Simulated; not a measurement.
# F6AsKMg2C3, r2SCAN: a self-consistent calculation at fixed positions

Program: an electronic-structure code (development build), plane waves with its own PAW datasets. The cell is a stack of two films. It was generated, and needn't be a real material.

## Input

Lengths are in Å, energies in eV and positions fractional. Keys for the starting density, mixing and convergence are left out.

```yaml
crystal:
  lattice:
    - [4.838562, -0.02209, 0.047631]
    - [-0.882175, -4.653913, -0.011251]
    - [0.072969, 0.003742, 7.343516]
  atoms:
    - { symbol: F, position: [0.752472, 0.025985, 0.062439] }
    - { symbol: F, position: [0.387996, 0.37686, 0.057311] }
    - { symbol: F, position: [0.643023, 0.26401, 0.483385] }
    - { symbol: F, position: [0.129559, 0.113542, 0.357941] }
    - { symbol: F, position: [0.488699, 0.771126, 0.351885] }
    - { symbol: F, position: [0.081018, 0.717203, 0.567639] }
    - { symbol: As, position: [0.364266, 0.996204, 0.516823] }
    - { symbol: K, position: [0.933774, 0.556445, 0.206607] }
    - { symbol: Mg, position: [0.223502, 0.98618, 0.809437] }
    - { symbol: Mg, position: [0.818938, 0.350995, 0.793481] }
    - { symbol: C, position: [0.291184, 0.461753, 0.8039] }
    - { symbol: C, position: [0.769111, 0.867994, 0.804521] }
    - { symbol: C, position: [0.522087, 0.650748, 0.804612] }
kpoints:
  mp_grid: { grid: [4, 4, 3], shift: [0.5, 0.0, 0.5] }
magnetization:
  spin_polarized: false
scf:
  occupations: { method: fermi_dirac }
  lower_state_search: "off"
hamiltonian:
  pseudopotentials: { kind: paw }
  xc: r2scan
basis:
  ecutwfc: 500
```

## Result

- Free energy: -15870.4587 eV per cell, -1220.8045 eV per atom (its zero depends on the PAW datasets)
- Energy extrapolated to zero smearing: -15870.4582 eV per cell
- Valence electrons: 98
- k-points at the start of the run: 24
- Spin: not polarised

Electrons near each atom are the smooth valence density's integral over a sphere (radii in Å: F 0.96, As 1.40, K 1.40, Mg 1.40, C 1.06). The spheres may overlap, only waves up to 11 Å⁻¹ are summed, and the values aren't ionic charges.

| Atom | Electrons |
|---|---|
| F 1 | 6.65 |
| F 2 | 6.66 |
| F 3 | 6.85 |
| F 4 | 6.75 |
| F 5 | 6.75 |
| F 6 | 6.85 |
| As 7 | 16.18 |
| K 8 | 7.85 |
| Mg 9 | 9.38 |
| Mg 10 | 9.01 |
| C 11 | 4.15 |
| C 12 | 3.89 |
| C 13 | 4.61 |

Long-wave Fourier components of the smooth valence density, as its integral over the cell times exp(-iG·r), in electrons:

| h k l | d, Å | Re | Im |
|---|---|---|---|
| 0 0 1 | 7.342 | -10.4 | 7.79 |
| 1 0 0 | 4.757 | -5.74 | -7.55 |
| 0 1 0 | 4.658 | 11.9 | -2.69 |
| 1 0 1 | 4.028 | 7.14 | 12.4 |
| 1 0 -1 | 3.958 | 2.56 | 10.6 |
| 0 1 -1 | 3.935 | -12.9 | -7.29 |
| 0 1 1 | 3.931 | -11.7 | -3.49 |
| 1 -1 0 | 3.679 | -11.2 | -13.1 |
| 0 0 2 | 3.671 | 2.20 | 8.76 |
| 1 -1 1 | 3.310 | 22.9 | 10.4 |
| 1 -1 -1 | 3.269 | 7.39 | 20.1 |
| 1 1 0 | 3.062 | 0.85 | -10.6 |
| 1 0 2 | 2.934 | -10.8 | -7.82 |
| 0 1 -2 | 2.885 | 9.82 | -10.6 |

This state isn't known to be the ground state.
